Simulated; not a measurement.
# N2Ag2O2C2, HSE06: a self-consistent calculation at fixed positions

Program: an electronic-structure code (development build), plane waves with its own PAW datasets. The cell matches entry 2310529 of the Crystallography Open Database, at 1.028 times its volume per atom.

## Input

Lengths are in Å, energies in eV and positions fractional. Keys for the starting density, mixing and convergence are left out.

```yaml
crystal:
  lattice:
    - [5.524, 0.0, 0.0]
    - [0.0, 6.431377, 0.0]
    - [0.0, 0.0, 3.447832]
  atoms:
    - { symbol: "N", position: [0.7865, 0.25, 0.2211] }
    - { symbol: "N", position: [0.2135, 0.75, 0.7789] }
    - { symbol: Ag, position: [0.0, 0.0, 0.0] }
    - { symbol: Ag, position: [0.0, 0.5, 0.0] }
    - { symbol: O, position: [0.3772, 0.25, 0.4415] }
    - { symbol: O, position: [0.6228, 0.75, 0.5585] }
    - { symbol: C, position: [0.5792, 0.25, 0.3259] }
    - { symbol: C, position: [0.4208, 0.75, 0.6741] }
kpoints:
  mp_grid: { grid: [2, 2, 4], shift: [0, 0, 0] }
magnetization:
  spin_polarized: false
scf:
  occupations: { method: fermi_dirac }
hamiltonian:
  pseudopotentials: { kind: paw }
  xc: hse06
basis:
  ecutwfc: 420
```

## Result

The hybrid ran on the mesh above. Its free energy and density were then corrected to a 3×3×5 mesh, by adding the change that a PBE run showed between the two meshes.

- Free energy: -17588.5759 eV per cell, -2198.5720 eV per atom (its zero depends on the PAW datasets)
- Valence electrons: 68
- k-points at the start of the run: 12
- Spin: not polarised

Electrons near each atom are the smooth valence density's integral over a sphere (radii in Å: N 1.02, Ag 1.40, O 0.95, C 1.06). The spheres may overlap, only waves up to 11 Å⁻¹ are summed, and the values aren't ionic charges.

| Atom | Electrons |
|---|---|
| N 1 | 5.42 |
| N 2 | 5.42 |
| Ag 3 | 18.02 |
| Ag 4 | 18.02 |
| O 5 | 6.02 |
| O 6 | 6.02 |
| C 7 | 5.60 |
| C 8 | 5.60 |

Long-wave Fourier components of the smooth valence density, as its integral over the cell times exp(-iG·r), in electrons:

| h k l | d, Å | Re | Im |
|---|---|---|---|
| 1 0 0 | 5.524 | 21.8 | 0.00 |
| 1 1 0 | 4.191 | 3.55 | 0.00 |
| 1 -1 0 | 4.191 | -3.55 | 0.00 |
| 0 0 1 | 3.448 | 17.8 | 0.00 |
| 0 2 0 | 3.216 | 5.53 | 0.00 |
| 0 1 1 | 3.039 | -13.8 | 0.00 |
| 0 1 -1 | 3.039 | 13.8 | 0.00 |
| 1 0 1 | 2.925 | 38.5 | 0.00 |
| 1 0 -1 | 2.925 | 26.6 | 0.00 |
| 1 2 0 | 2.779 | 31.9 | 0.00 |
| 1 -2 0 | 2.779 | 31.9 | 0.00 |
| 2 0 0 | 2.762 | 20.1 | 0.00 |
| 1 1 1 | 2.663 | 9.12 | 0.00 |
| 1 1 -1 | 2.663 | 2.05 | 0.00 |

This state isn't known to be the ground state.
